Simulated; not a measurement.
# Tm4As4Cu5, PBE: a self-consistent calculation at fixed positions

Program: an electronic-structure code (development build), plane waves with its own PAW datasets. The system is an isolated atom, molecule or cluster in a periodic box.

## Input

Lengths are in Å, energies in eV and positions fractional. Keys for the starting density, mixing and convergence are left out.

```yaml
crystal:
  lattice:
    - [12.432117, 0.0, 0.0]
    - [0.0, 12.432117, 0.0]
    - [0.0, 0.0, 12.432117]
  atoms:
    - { symbol: Tm, position: [0.5, 0.350539579, 0.69997316] }
    - { symbol: As, position: [0.5, 0.350539579, 0.375358052] }
    - { symbol: Cu, position: [0.350539579, 0.350539579, 0.5] }
    - { symbol: Tm, position: [0.350539579, 0.5, 0.30002684] }
    - { symbol: Tm, position: [0.5, 0.649460421, 0.69997316] }
    - { symbol: As, position: [0.5, 0.649460421, 0.375358052] }
    - { symbol: As, position: [0.350539579, 0.5, 0.624641948] }
    - { symbol: Cu, position: [0.5, 0.5, 0.5] }
    - { symbol: Cu, position: [0.350539579, 0.649460421, 0.5] }
    - { symbol: Cu, position: [0.649460421, 0.350539579, 0.5] }
    - { symbol: Tm, position: [0.649460421, 0.5, 0.30002684] }
    - { symbol: As, position: [0.649460421, 0.5, 0.624641948] }
    - { symbol: Cu, position: [0.649460421, 0.649460421, 0.5] }
kpoints:
  mp_grid: { grid: [1, 1, 1], shift: [0.0, 0.0, 0.0] }
magnetization:
  spin_polarized: false
scf:
  occupations: { method: fermi_dirac }
  lower_state_search: "off"
hamiltonian:
  pseudopotentials: { kind: paw }
  xc: pbe
total_charge: 1
basis:
  ecutwfc: 420
```

## Result

- Free energy: -104190.2760 eV per cell, -8014.6366 eV per atom (its zero depends on the PAW datasets)
- Energy extrapolated to zero smearing: -104189.4304 eV per cell
- Valence electrons: 246
- k-points at the start of the run: 1
- Spin: not polarised

Electrons near each atom are the smooth valence density's integral over a sphere (radii in Å: Tm 1.40, As 1.40, Cu 1.40). The spheres may overlap, only waves up to 11 Å⁻¹ are summed, and the values aren't ionic charges.

| Atom | Electrons |
|---|---|
| Tm 1 | 20.89 |
| As 2 | 14.16 |
| Cu 3 | 18.40 |
| Tm 4 | 20.89 |
| Tm 5 | 20.89 |
| As 6 | 14.16 |
| As 7 | 14.16 |
| Cu 8 | 19.04 |
| Cu 9 | 18.40 |
| Cu 10 | 18.40 |
| Tm 11 | 20.89 |
| As 12 | 14.16 |
| Cu 13 | 18.40 |

Long-wave Fourier components of the smooth valence density, as its integral over the cell times exp(-iG·r), in electrons:

| h k l | d, Å | Re | Im |
|---|---|---|---|
| 0 0 1 | 12.432 | -163 | 0.00 |
| 0 1 0 | 12.432 | -180 | 0.00 |
| 1 0 0 | 12.432 | -180 | 0.00 |
| 0 1 1 | 8.791 | 115 | 7.97 |
| 0 1 -1 | 8.791 | 115 | -7.97 |
| 1 0 1 | 8.791 | 115 | -7.97 |
| 1 0 -1 | 8.791 | 115 | 7.97 |
| 1 1 0 | 8.791 | 129 | 0.00 |
| 1 -1 0 | 8.791 | 129 | 0.00 |
| 1 1 1 | 7.178 | -81.9 | 0.00 |
| 1 1 -1 | 7.178 | -81.9 | 0.00 |
| 1 -1 1 | 7.178 | -81.9 | 0.00 |
| 1 -1 -1 | 7.178 | -81.9 | 0.00 |
| 0 0 2 | 6.216 | 22.8 | 0.00 |

This state isn't known to be the ground state.
